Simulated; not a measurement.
# Ni8Tm2B2, PBE: a self-consistent calculation at fixed positions

Program: an electronic-structure code (development build), plane waves with its own PAW datasets. The cell is strained, with displaced atoms. It was generated, and needn't be a real material.

## Input

Lengths are in Å, energies in eV and positions fractional. Keys for the starting density, mixing and convergence are left out.

```yaml
crystal:
  lattice:
    - [4.891042, -0.028907, 0.021922]
    - [-2.470556, 4.244127, -0.046965]
    - [0.030571, -0.057977, 6.818142]
  atoms:
    - { symbol: Ni, position: [0.34699, 0.661641, 0.999562] }
    - { symbol: Ni, position: [0.684743, 0.334858, 0.998822] }
    - { symbol: Tm, position: [0.99532, 0.99983, 0.99517] }
    - { symbol: Ni, position: [0.51045, 0.011756, 0.28203] }
    - { symbol: Ni, position: [0.498193, 0.507668, 0.2812] }
    - { symbol: Ni, position: [0.005648, 0.531363, 0.299284] }
    - { symbol: Ni, position: [0.015483, 0.508534, 0.711574] }
    - { symbol: Ni, position: [0.512306, 0.510402, 0.703492] }
    - { symbol: Ni, position: [0.504018, 0.006583, 0.703802] }
    - { symbol: B, position: [0.322528, 0.66616, 0.490042] }
    - { symbol: B, position: [0.666311, 0.331019, 0.493037] }
    - { symbol: Tm, position: [0.01675, 0.992607, 0.502396] }
kpoints:
  mp_grid: { grid: [4, 4, 3], shift: [0.0, 0.0, 0.5] }
magnetization:
  spin_polarized: false
scf:
  occupations: { method: gaussian, width: 0.0334 }
  lower_state_search: "off"
hamiltonian:
  pseudopotentials: { kind: paw }
  xc: pbe
basis:
  ecutwfc: 420
```

## Result

- Free energy: -72856.1132 eV per cell, -6071.3428 eV per atom (its zero depends on the PAW datasets)
- Energy extrapolated to zero smearing: -72856.0883 eV per cell
- Valence electrons: 196
- k-points at the start of the run: 26
- Spin: not polarised

Electrons near each atom are the smooth valence density's integral over a sphere (radii in Å: Ni 1.38, Tm 1.40, B 1.15). The spheres may overlap, only waves up to 11 Å⁻¹ are summed, and the values aren't ionic charges.

| Atom | Electrons |
|---|---|
| Ni 1 | 17.91 |
| Ni 2 | 17.88 |
| Tm 3 | 20.97 |
| Ni 4 | 18.29 |
| Ni 5 | 18.24 |
| Ni 6 | 18.46 |
| Ni 7 | 18.26 |
| Ni 8 | 18.23 |
| Ni 9 | 18.26 |
| B 10 | 3.32 |
| B 11 | 3.26 |
| Tm 12 | 21.16 |

Long-wave Fourier components of the smooth valence density, as its integral over the cell times exp(-iG·r), in electrons:

| h k l | d, Å | Re | Im |
|---|---|---|---|
| 0 0 1 | 6.817 | 3.10 | 0.41 |
| 1 -1 0 | 4.255 | -11.3 | -2.13 |
| 0 1 0 | 4.229 | -11.7 | 4.54 |
| 1 0 0 | 4.213 | -11.0 | 0.40 |
| 1 -1 1 | 3.636 | -6.07 | 5.72 |
| 0 1 -1 | 3.621 | -7.01 | -2.38 |
| 1 0 -1 | 3.585 | -6.46 | 2.05 |
| 1 -1 -1 | 3.584 | -2.78 | 4.96 |
| 1 0 1 | 3.582 | -6.18 | 5.43 |
| 0 1 1 | 3.567 | -4.29 | -1.69 |
| 0 0 2 | 3.409 | -9.12 | -1.86 |
| 1 -1 2 | 2.682 | 38.0 | -0.97 |
| 0 1 -2 | 2.676 | 37.3 | -1.04 |
| 1 0 -2 | 2.651 | 38.8 | -6.04 |

This state isn't known to be the ground state.
